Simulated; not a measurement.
# Cd2Cl2O2H2Ge2Au2Y2, a composed functional: a self-consistent calculation at fixed positions

Program: an electronic-structure code (development build), plane waves with its own PAW datasets. The cell is a stack of two films. It was generated, and needn't be a real material.

## Input

Lengths are in Å, energies in eV and positions fractional. Keys for the starting density, mixing and convergence are left out.

```yaml
crystal:
  lattice:
    - [3.998819, -0.05552, -0.052755]
    - [1.951325, 3.517102, -0.071312]
    - [-0.225506, -0.221792, 17.164495]
  atoms:
    - { symbol: Cd, position: [0.910366, 0.377284, 0.384251] }
    - { symbol: Cd, position: [0.250842, 0.706753, 0.139122] }
    - { symbol: Cl, position: [0.916754, 0.392772, 0.056458] }
    - { symbol: Cl, position: [0.267542, 0.695415, 0.304965] }
    - { symbol: O, position: [0.544253, 0.031197, 0.429551] }
    - { symbol: O, position: [0.565782, 0.003982, 0.18408] }
    - { symbol: H, position: [0.572378, 0.02571, 0.378492] }
    - { symbol: H, position: [0.59454, 0.037757, 0.140244] }
    - { symbol: Ge, position: [0.78612, 0.636631, 0.944095] }
    - { symbol: Ge, position: [0.128948, 0.968265, 0.689826] }
    - { symbol: Au, position: [0.806403, 0.652741, 0.654905] }
    - { symbol: Au, position: [0.10699, 0.980222, 0.905216] }
    - { symbol: "Y", position: [0.449207, 0.285656, 0.536476] }
    - { symbol: "Y", position: [0.478523, 0.317961, 0.798676] }
kpoints:
  mp_grid: { grid: [5, 5, 1], shift: [0.0, 0.0, 0.5] }
magnetization:
  spin_polarized: false
scf:
  occupations: { method: fermi_dirac, width: 0.0767 }
  lower_state_search: "off"
hamiltonian:
  pseudopotentials: { kind: paw }
  xc: { exchange: b88, correlation: pbe }
basis:
  ecutwfc: 420
```

## Result

- Free energy: -62599.0098 eV per cell, -4471.3578 eV per atom (its zero depends on the PAW datasets)
- Energy extrapolated to zero smearing: -62598.9677 eV per cell
- Valence electrons: 156
- k-points at the start of the run: 13
- Spin: not polarised

Electrons near each atom are the smooth valence density's integral over a sphere (radii in Å: Cd 1.40, Cl 1.28, O 0.95, H 0.66, Ge 1.40, Au 1.40, Y 1.40). The spheres may overlap, only waves up to 11 Å⁻¹ are summed, and the values aren't ionic charges.

| Atom | Electrons |
|---|---|
| Cd 1 | 18.71 |
| Cd 2 | 18.63 |
| Cl 3 | 6.36 |
| Cl 4 | 6.24 |
| O 5 | 5.98 |
| O 6 | 5.96 |
| H 7 | 1.31 |
| H 8 | 1.70 |
| Ge 9 | 13.45 |
| Ge 10 | 13.43 |
| Au 11 | 18.21 |
| Au 12 | 18.20 |
| Y 13 | 8.95 |
| Y 14 | 8.86 |

Long-wave Fourier components of the smooth valence density, as its integral over the cell times exp(-iG·r), in electrons:

| h k l | d, Å | Re | Im |
|---|---|---|---|
| 0 0 1 | 17.156 | 4.60 | 9.70 |
| 0 0 2 | 8.578 | -0.43 | 1.05 |
| 0 0 3 | 5.719 | 12.2 | -4.17 |
| 0 0 4 | 4.289 | -44.1 | 40.8 |
| 0 1 0 | 3.543 | -3.27 | 14.9 |
| 1 0 0 | 3.523 | 18.0 | -1.03 |
| 0 1 -1 | 3.488 | 7.53 | 9.19 |
| 1 0 -1 | 3.459 | 13.0 | -20.0 |
| 0 1 1 | 3.452 | 4.25 | 30.4 |
| 1 0 1 | 3.444 | -1.37 | -4.24 |
| 1 1 0 | 3.440 | 2.58 | -17.3 |
| 0 0 5 | 3.431 | -12.5 | 18.6 |
| 1 1 -1 | 3.397 | 13.1 | 1.05 |
| 1 1 1 | 3.350 | 19.9 | -4.88 |

This state isn't known to be the ground state.
